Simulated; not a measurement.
# Sb4O10, r2SCAN: a self-consistent calculation at fixed positions

Program: an electronic-structure code (development build), plane waves with its own PAW datasets. The cell is a known structure type with other elements put in, at an estimated volume. It was generated, and needn't be a real material.

## Input

Lengths are in Å, energies in eV and positions fractional. Keys for the starting density, mixing and convergence are left out.

```yaml
crystal:
  lattice:
    - [0.0, 4.371647, 2.836318]
    - [0.0, -4.371647, 2.836318]
    - [8.788546, 0.0, -2.836318]
  atoms:
    - { symbol: Sb, position: [0.34417, 0.00537, 0.34954] }
    - { symbol: Sb, position: [0.65583, 0.99463, 0.65046] }
    - { symbol: Sb, position: [0.74463, 0.90583, 0.15046] }
    - { symbol: Sb, position: [0.75537, 0.59417, 0.84954] }
    - { symbol: O, position: [0.51308, 0.34308, 0.38796] }
    - { symbol: O, position: [0.95512, 0.12512, 0.61204] }
    - { symbol: O, position: [0.87512, 0.20512, 0.11204] }
    - { symbol: O, position: [0.09308, 0.76308, 0.88796] }
    - { symbol: O, position: [0.45859, 0.81943, 0.22682] }
    - { symbol: O, position: [0.59261, 0.23177, 0.77318] }
    - { symbol: O, position: [0.98177, 0.84261, 0.27318] }
    - { symbol: O, position: [0.56943, 0.70859, 0.72682] }
    - { symbol: O, position: [0.3566, 0.8566, 0.5] }
    - { symbol: O, position: [0.6066, 0.6066, 0.0] }
kpoints:
  mp_grid: { grid: [4, 4, 2], shift: [0.0, 0.0, 0.5] }
magnetization:
  spin_polarized: false
scf:
  occupations: { method: fermi_dirac, width: 0.0347 }
  lower_state_search: "off"
hamiltonian:
  pseudopotentials: { kind: paw }
  xc: r2scan
basis:
  ecutwfc: 500
```

## Result

- Free energy: -31649.8286 eV per cell, -2260.7020 eV per atom (its zero depends on the PAW datasets)
- Energy extrapolated to zero smearing: -31649.8286 eV per cell
- Valence electrons: 120
- k-points at the start of the run: 10
- Spin: not polarised

Electrons near each atom are the smooth valence density's integral over a sphere (radii in Å: Sb 1.40, O 0.95). The spheres may overlap, only waves up to 11 Å⁻¹ are summed, and the values aren't ionic charges.

| Atom | Electrons |
|---|---|
| Sb 1 | 16.69 |
| Sb 2 | 16.69 |
| Sb 3 | 16.69 |
| Sb 4 | 16.69 |
| O 5 | 6.05 |
| O 6 | 6.05 |
| O 7 | 6.05 |
| O 8 | 6.05 |
| O 9 | 6.22 |
| O 10 | 6.22 |
| O 11 | 6.22 |
| O 12 | 6.22 |
| O 13 | 6.19 |
| O 14 | 6.19 |

Long-wave Fourier components of the smooth valence density, as its integral over the cell times exp(-iG·r), in electrons:

| h k l | d, Å | Re | Im |
|---|---|---|---|
| 0 1 0 | 4.593 | 28.7 | 21.0 |
| 0 1 -1 | 4.593 | -21.0 | 28.7 |
| 1 0 0 | 4.593 | -21.0 | 28.7 |
| 1 0 -1 | 4.593 | 28.7 | 21.0 |
| 0 0 2 | 4.394 | -20.0 | 0.00 |
| 1 -1 1 | 3.914 | 13.5 | 0.00 |
| 1 -1 -1 | 3.914 | 13.5 | 0.00 |
| 0 1 1 | 3.694 | -16.4 | -4.89 |
| 0 1 -2 | 3.694 | -4.89 | 16.4 |
| 1 0 1 | 3.694 | -4.89 | 16.4 |
| 1 0 -2 | 3.694 | -16.4 | -4.89 |
| 1 -1 2 | 3.099 | 49.3 | 0.00 |
| 1 -1 -2 | 3.099 | -49.3 | 0.00 |
| 0 1 2 | 2.828 | -14.1 | -24.0 |

This state isn't known to be the ground state.
